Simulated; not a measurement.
# Ag4O6P2, r2SCAN: a self-consistent calculation at fixed positions

Program: an electronic-structure code (development build), plane waves with its own PAW datasets. The cell is a known structure type with other elements put in, at an estimated volume. It was generated, and needn't be a real material.

## Input

Lengths are in Å, energies in eV and positions fractional. Keys for the starting density, mixing and convergence are left out.

```yaml
crystal:
  lattice:
    - [5.145635, 0.0, 0.0]
    - [0.0, 10.131131, 0.0]
    - [-0.118067, 0.0, 3.449972]
  atoms:
    - { symbol: Ag, position: [0.2109, 0.0781, 0.2191] }
    - { symbol: Ag, position: [0.7891, 0.5781, 0.7809] }
    - { symbol: Ag, position: [0.7891, 0.9219, 0.7809] }
    - { symbol: Ag, position: [0.2109, 0.4219, 0.2191] }
    - { symbol: O, position: [0.982, 0.25, 0.889] }
    - { symbol: O, position: [0.018, 0.75, 0.111] }
    - { symbol: O, position: [0.39, 0.6342, 0.334] }
    - { symbol: O, position: [0.61, 0.1342, 0.666] }
    - { symbol: O, position: [0.61, 0.3658, 0.666] }
    - { symbol: O, position: [0.39, 0.8658, 0.334] }
    - { symbol: P, position: [0.27, 0.75, 0.261] }
    - { symbol: P, position: [0.73, 0.25, 0.739] }
kpoints:
  mp_grid: { grid: [4, 2, 5], shift: [0.5, 0.0, 0.0] }
magnetization:
  spin_polarized: false
scf:
  occupations: { method: fermi_dirac }
  lower_state_search: "off"
hamiltonian:
  pseudopotentials: { kind: paw }
  xc: r2scan
basis:
  ecutwfc: 500
```

## Result

- Free energy: -35337.1692 eV per cell, -2944.7641 eV per atom (its zero depends on the PAW datasets)
- Energy extrapolated to zero smearing: -35337.1484 eV per cell
- Valence electrons: 122
- k-points at the start of the run: 20
- Spin: not polarised

Electrons near each atom are the smooth valence density's integral over a sphere (radii in Å: Ag 1.40, O 0.95, P 1.39). The spheres may overlap, only waves up to 11 Å⁻¹ are summed, and the values aren't ionic charges.

| Atom | Electrons |
|---|---|
| Ag 1 | 17.85 |
| Ag 2 | 17.85 |
| Ag 3 | 17.85 |
| Ag 4 | 17.85 |
| O 5 | 6.05 |
| O 6 | 6.05 |
| O 7 | 6.10 |
| O 8 | 6.10 |
| O 9 | 6.10 |
| O 10 | 6.10 |
| P 11 | 11.47 |
| P 12 | 11.47 |

Long-wave Fourier components of the smooth valence density, as its integral over the cell times exp(-iG·r), in electrons:

| h k l | d, Å | Re | Im |
|---|---|---|---|
| 1 0 0 | 5.143 | 9.20 | 0.00 |
| 0 2 0 | 5.066 | 16.4 | 0.00 |
| 1 1 0 | 4.586 | -11.5 | 0.00 |
| 1 -1 0 | 4.586 | 11.5 | 0.00 |
| 1 2 0 | 3.609 | 0.30 | 0.00 |
| 1 -2 0 | 3.609 | 0.30 | 0.00 |
| 0 0 1 | 3.450 | 8.01 | 0.00 |
| 0 1 1 | 3.266 | -2.61 | 0.00 |
| 0 1 -1 | 3.266 | 2.61 | 0.00 |
| 1 0 -1 | 2.911 | 76.7 | 0.00 |
| 0 2 1 | 2.852 | -0.12 | 0.00 |
| 0 2 -1 | 2.852 | -0.12 | 0.00 |
| 1 3 0 | 2.823 | -44.0 | 0.00 |
| 1 -3 0 | 2.823 | 44.0 | 0.00 |

This state isn't known to be the ground state.
